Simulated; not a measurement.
# O8S2Co2, LDA +U: a self-consistent calculation at fixed positions

Program: an electronic-structure code (development build), plane waves with its own PAW datasets. The cell is a known structure type with other elements put in, at an estimated volume. It was generated, and needn't be a real material.

## Input

Lengths are in Å, energies in eV and positions fractional. Keys for the starting density, mixing and convergence are left out.

```yaml
crystal:
  lattice:
    - [2.64818098, 3.96541357, 0.0]
    - [2.64818098, -3.96541357, 0.0]
    - [0.0, 0.0, -6.22219705]
  atoms:
    - { symbol: O, position: [0.718, 0.772, 0.75] }
    - { symbol: O, position: [0.282, 0.228, 0.25] }
    - { symbol: O, position: [0.772, 0.718, 0.25] }
    - { symbol: O, position: [0.228, 0.282, 0.75] }
    - { symbol: O, position: [0.243, 0.757, 0.978] }
    - { symbol: O, position: [0.757, 0.243, 0.478] }
    - { symbol: O, position: [0.757, 0.243, 0.022] }
    - { symbol: O, position: [0.243, 0.757, 0.522] }
    - { symbol: S, position: [0.354, 0.646, 0.75] }
    - { symbol: S, position: [0.646, 0.354, 0.25] }
    - { symbol: Co, position: [0.0, 0.0, 0.0], spin: 3.0 }
    - { symbol: Co, position: [0.0, 0.0, 0.5], spin: -3.0 }
kpoints:
  mp_grid: { grid: [4, 4, 3], shift: [0.0, 0.0, 0.5] }
magnetization:
  spin_polarized: true
scf:
  occupations: { method: fermi_dirac }
  lower_state_search: "off"
hamiltonian:
  pseudopotentials: { kind: paw }
  xc: lda
  hubbard: { projectors: atomic, sites: [{ species: Co, l: d, u_eff: 1.89 }] }
basis:
  ecutwfc: 420
```

## Result

- Free energy: -16295.1921 eV per cell, -1357.9327 eV per atom (its zero depends on the PAW datasets)
- Energy extrapolated to zero smearing: -16295.1905 eV per cell
- Valence electrons: 94
- k-points at the start of the run: 17
- Spin: collinear
- Total spin moment of the cell: about 0.0 μB

Electrons near each atom are the smooth valence density's integral over a sphere (radii in Å: O 0.95, S 1.32, Co 1.39). The spheres may overlap, only waves up to 11 Å⁻¹ are summed, and the values aren't ionic charges. The spin moments are the program's own, from other spheres that don't overlap.

| Atom | Electrons | Spin moment, μB |
|---|---|---|
| O 1 | 5.77 | 0.00 |
| O 2 | 5.77 | 0.00 |
| O 3 | 5.77 | 0.00 |
| O 4 | 5.77 | 0.00 |
| O 5 | 5.66 | 0.05 |
| O 6 | 5.66 | -0.05 |
| O 7 | 5.66 | 0.05 |
| O 8 | 5.66 | -0.05 |
| S 9 | 7.51 | 0.00 |
| S 10 | 7.51 | 0.00 |
| Co 11 | 16.89 | 2.37 |
| Co 12 | 16.89 | -2.37 |

Long-wave Fourier components of the smooth valence density, as its integral over the cell times exp(-iG·r), in electrons:

| h k l | d, Å | Re | Im |
|---|---|---|---|
| 0 1 0 | 4.404 | 24.5 | 0.00 |
| 1 0 0 | 4.404 | 24.5 | 0.00 |
| 1 -1 0 | 3.965 | 24.9 | 0.00 |
| 0 1 1 | 3.595 | -7.33 | 0.00 |
| 0 1 -1 | 3.595 | 7.33 | 0.00 |
| 1 0 1 | 3.595 | 7.33 | 0.00 |
| 1 0 -1 | 3.595 | -7.33 | 0.00 |
| 1 -1 1 | 3.344 | -11.0 | 0.00 |
| 1 -1 -1 | 3.344 | 11.0 | 0.00 |
| 0 0 2 | 3.111 | 19.9 | 0.00 |
| 1 1 0 | 2.648 | 26.6 | 0.00 |
| 0 1 2 | 2.541 | 25.8 | 0.00 |
| 0 1 -2 | 2.541 | 25.8 | 0.00 |
| 1 0 2 | 2.541 | 25.8 | 0.00 |

This state isn't known to be the ground state.
